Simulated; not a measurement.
# H2Th, B3LYP: a self-consistent calculation at fixed positions

Program: an electronic-structure code (development build), plane waves with its own PAW datasets. The cell is a known structure type with other elements put in, at an estimated volume. It was generated, and needn't be a real material.

## Input

Lengths are in Å, energies in eV and positions fractional. Keys for the starting density, mixing and convergence are left out.

```yaml
crystal:
  lattice:
    - [0.0, 2.756587, 2.756587]
    - [2.756587, 0.0, 2.756587]
    - [2.756587, 2.756587, 0.0]
  atoms:
    - { symbol: H, position: [0.25, 0.25, 0.25] }
    - { symbol: H, position: [0.75, 0.75, 0.75] }
    - { symbol: Th, position: [0.0, 0.0, 0.0] }
kpoints:
  mp_grid: { grid: [3, 3, 3], shift: [0, 0, 0] }
magnetization:
  spin_polarized: false
scf:
  occupations: { method: cold, width: 0.0386 }
hamiltonian:
  pseudopotentials: { kind: paw }
  xc: b3lyp
basis:
  ecutwfc: 420
```

## Result

The hybrid ran on the mesh above. Its free energy and density were then corrected to a 6×6×6 mesh, by adding the change that a BLYP run showed between the two meshes.

- Free energy: -13280.4657 eV per cell, -4426.8219 eV per atom (its zero depends on the PAW datasets)
- Valence electrons: 14
- k-points at the start of the run: 4
- Spin: not polarised

Electrons near each atom are the smooth valence density's integral over a sphere (radii in Å: H 0.66, Th 1.40). The spheres may overlap, only waves up to 11 Å⁻¹ are summed, and the values aren't ionic charges.

| Atom | Electrons |
|---|---|
| H 1 | 0.72 |
| H 2 | 0.72 |
| Th 3 | 8.48 |

Long-wave Fourier components of the smooth valence density, as its integral over the cell times exp(-iG·r), in electrons:

| h k l | d, Å | Re | Im |
|---|---|---|---|
| 0 0 1 | 3.183 | 4.15 | 0.00 |
| 0 1 0 | 3.183 | 4.15 | 0.00 |
| 1 0 0 | 3.183 | 4.15 | 0.00 |
| 1 1 1 | 3.183 | 4.15 | 0.00 |
| 0 1 1 | 2.757 | 1.80 | 0.00 |
| 1 0 1 | 2.757 | 1.80 | 0.00 |
| 1 1 0 | 2.757 | 1.80 | 0.00 |
| 0 1 -1 | 1.949 | 1.90 | 0.00 |
| 1 0 -1 | 1.949 | 1.90 | 0.00 |
| 1 1 2 | 1.949 | 1.90 | 0.00 |
| 1 2 1 | 1.949 | 1.90 | 0.00 |
| 1 -1 0 | 1.949 | 1.90 | 0.00 |
| 2 1 1 | 1.949 | 1.90 | 0.00 |
| 1 1 -1 | 1.662 | 0.16 | 0.00 |

A later search on this cell and these settings reached a state 31 meV per atom lower, so the state above isn't the ground state.
